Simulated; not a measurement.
# Sc6Ge6Zn4, a composed functional: a self-consistent calculation at fixed positions

Program: an electronic-structure code (development build), plane waves with its own PAW datasets. The cell is a known structure type with other elements put in, then strained and with its atoms displaced. It was generated, and needn't be a real material.

## Input

Lengths are in Å, energies in eV and positions fractional. Keys for the starting density, mixing and convergence are left out.

```yaml
crystal:
  lattice:
    - [4.303384, -0.086433, -0.025164]
    - [2.256925, -5.258017, 0.072713]
    - [0.081718, 0.227505, -13.835317]
  atoms:
    - { symbol: Sc, position: [0.185679, 0.70737, 0.752064] }
    - { symbol: Sc, position: [0.874809, 0.268727, 0.244799] }
    - { symbol: Ge, position: [0.926265, 0.266578, 0.754279] }
    - { symbol: Ge, position: [0.121785, 0.69351, 0.250022] }
    - { symbol: Ge, position: [0.134267, 0.739048, 0.979549] }
    - { symbol: Ge, position: [0.896208, 0.244334, 0.456271] }
    - { symbol: Ge, position: [0.920958, 0.227152, 0.03705] }
    - { symbol: Ge, position: [0.154473, 0.713385, 0.540128] }
    - { symbol: Sc, position: [0.449189, 0.157566, 0.888232] }
    - { symbol: Sc, position: [0.61809, 0.823306, 0.391338] }
    - { symbol: Sc, position: [0.543057, 0.865094, 0.116752] }
    - { symbol: Sc, position: [0.40068, 0.122927, 0.613979] }
    - { symbol: Zn, position: [0.735179, 0.562838, 0.90582] }
    - { symbol: Zn, position: [0.309963, 0.428524, 0.399965] }
    - { symbol: Zn, position: [0.285967, 0.406401, 0.07628] }
    - { symbol: Zn, position: [0.723767, 0.561997, 0.588754] }
kpoints:
  mp_grid: { grid: [5, 4, 2], shift: [0.5, 0.5, 0.0] }
magnetization:
  spin_polarized: false
scf:
  occupations: { method: gaussian, width: 0.0267 }
  lower_state_search: "off"
hamiltonian:
  pseudopotentials: { kind: paw }
  xc: { exchange: { rpbe: 0.28, rpw86: 0.72 }, correlation: vwn5 }
basis:
  ecutwfc: 420
```

## Result

- Free energy: -52678.5445 eV per cell, -3292.4090 eV per atom (its zero depends on the PAW datasets)
- Energy extrapolated to zero smearing: -52678.5419 eV per cell
- Valence electrons: 198
- k-points at the start of the run: 20
- Spin: not polarised

Electrons near each atom are the smooth valence density's integral over a sphere (radii in Å: Sc 1.40, Ge 1.40, Zn 1.40). The spheres may overlap, only waves up to 11 Å⁻¹ are summed, and the values aren't ionic charges.

| Atom | Electrons |
|---|---|
| Sc 1 | 9.43 |
| Sc 2 | 9.45 |
| Ge 3 | 13.06 |
| Ge 4 | 13.04 |
| Ge 5 | 13.27 |
| Ge 6 | 13.13 |
| Ge 7 | 13.28 |
| Ge 8 | 13.20 |
| Sc 9 | 9.49 |
| Sc 10 | 9.50 |
| Sc 11 | 9.46 |
| Sc 12 | 9.47 |
| Zn 13 | 11.51 |
| Zn 14 | 11.60 |
| Zn 15 | 11.76 |
| Zn 16 | 11.58 |

Long-wave Fourier components of the smooth valence density, as its integral over the cell times exp(-iG·r), in electrons:

| h k l | d, Å | Re | Im |
|---|---|---|---|
| 0 0 1 | 13.829 | 1.75 | -1.24 |
| 0 0 2 | 6.915 | 25.8 | -0.09 |
| 0 1 0 | 5.210 | -26.9 | -2.55 |
| 0 1 -1 | 4.929 | -0.81 | -3.90 |
| 0 1 1 | 4.823 | 7.39 | -3.30 |
| 0 0 3 | 4.610 | 3.94 | -3.35 |
| 0 1 -2 | 4.229 | -7.90 | 5.25 |
| 0 1 2 | 4.096 | -2.46 | -3.99 |
| 1 1 0 | 4.033 | 11.8 | -3.95 |
| 1 0 0 | 3.920 | 24.0 | -8.76 |
| 1 1 -1 | 3.873 | -14.5 | 2.16 |
| 1 1 1 | 3.871 | 13.2 | 0.84 |
| 1 0 1 | 3.795 | -2.36 | -3.73 |
| 1 0 -1 | 3.747 | 6.85 | -1.47 |

This state isn't known to be the ground state.
